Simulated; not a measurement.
# Os2Rb4N8, a composed functional: a self-consistent calculation at fixed positions

Program: an electronic-structure code (development build), plane waves with its own PAW datasets. The cell is a known structure type with other elements put in, then strained and with its atoms displaced. It was generated, and needn't be a real material.

## Input

Lengths are in Å, energies in eV and positions fractional. Keys for the starting density, mixing and convergence are left out.

```yaml
crystal:
  lattice:
    - [0.003068, 6.288877, 0.00574]
    - [6.403739, -3.141293, -0.018387]
    - [3.407696, -0.004825, -7.101798]
  atoms:
    - { symbol: Os, position: [0.17288, 0.33416, 0.766549] }
    - { symbol: Os, position: [0.822091, 0.654315, 0.215906] }
    - { symbol: Rb, position: [0.551371, 0.052781, 0.748857] }
    - { symbol: Rb, position: [0.475534, 0.968934, 0.239818] }
    - { symbol: "N", position: [0.324139, 0.662863, 0.624884] }
    - { symbol: "N", position: [0.656259, 0.330431, 0.38424] }
    - { symbol: "N", position: [0.067041, 0.140292, 0.656337] }
    - { symbol: "N", position: [0.897535, 0.835902, 0.351469] }
    - { symbol: Rb, position: [0.862661, 0.695867, 0.73103] }
    - { symbol: Rb, position: [0.13108, 0.295746, 0.254392] }
    - { symbol: "N", position: [0.385089, 0.28308, 0.92291] }
    - { symbol: "N", position: [0.108194, 0.724216, 0.066516] }
    - { symbol: "N", position: [0.625526, 0.708907, 0.08058] }
    - { symbol: "N", position: [0.890126, 0.280815, 0.921041] }
kpoints:
  mp_grid: { grid: [3, 3, 3], shift: [0.0, 0.0, 0.0] }
magnetization:
  spin_polarized: false
scf:
  occupations: { method: fermi_dirac }
  lower_state_search: "off"
hamiltonian:
  pseudopotentials: { kind: paw }
  xc:
    exchange: { pbe: { weight: 1.0, kappa: 0.868, mu: 0.1853 } }
    correlation: { pbe: { weight: 1.0, beta: 0.0475 } }
basis:
  ecutwfc: 420
```

## Result

- Free energy: -38769.1206 eV per cell, -2769.2229 eV per atom (its zero depends on the PAW datasets)
- Energy extrapolated to zero smearing: -38768.8370 eV per cell
- Valence electrons: 108
- k-points at the start of the run: 14
- Spin: not polarised

Electrons near each atom are the smooth valence density's integral over a sphere (radii in Å: Os 1.40, Rb 1.40, N 1.02). The spheres may overlap, only waves up to 11 Å⁻¹ are summed, and the values aren't ionic charges.

| Atom | Electrons |
|---|---|
| Os 1 | 15.63 |
| Os 2 | 15.88 |
| Rb 3 | 7.51 |
| Rb 4 | 7.49 |
| N 5 | 4.60 |
| N 6 | 4.62 |
| N 7 | 4.79 |
| N 8 | 4.66 |
| Rb 9 | 7.51 |
| Rb 10 | 7.49 |
| N 11 | 4.65 |
| N 12 | 4.62 |
| N 13 | 4.93 |
| N 14 | 4.57 |

Long-wave Fourier components of the smooth valence density, as its integral over the cell times exp(-iG·r), in electrons:

| h k l | d, Å | Re | Im |
|---|---|---|---|
| 0 0 1 | 7.093 | 8.29 | 0.80 |
| 0 1 1 | 5.905 | 16.8 | 1.03 |
| 0 1 0 | 5.768 | -8.03 | -1.28 |
| 1 0 0 | 5.526 | 11.3 | 2.33 |
| 1 -1 0 | 5.518 | 11.0 | -0.57 |
| 1 -1 -1 | 4.879 | 18.1 | -0.75 |
| 1 0 1 | 4.875 | 18.5 | 1.64 |
| 1 0 -1 | 3.979 | -17.0 | -1.07 |
| 1 -1 1 | 3.971 | -16.5 | -1.37 |
| 0 1 2 | 3.862 | 20.8 | 2.92 |
| 0 1 -1 | 3.748 | -22.0 | 0.10 |
| 0 0 2 | 3.547 | -32.5 | -3.36 |
| 1 1 1 | 3.517 | -13.4 | 0.67 |
| 1 -2 -1 | 3.514 | -9.23 | -0.25 |

This state isn't known to be the ground state.
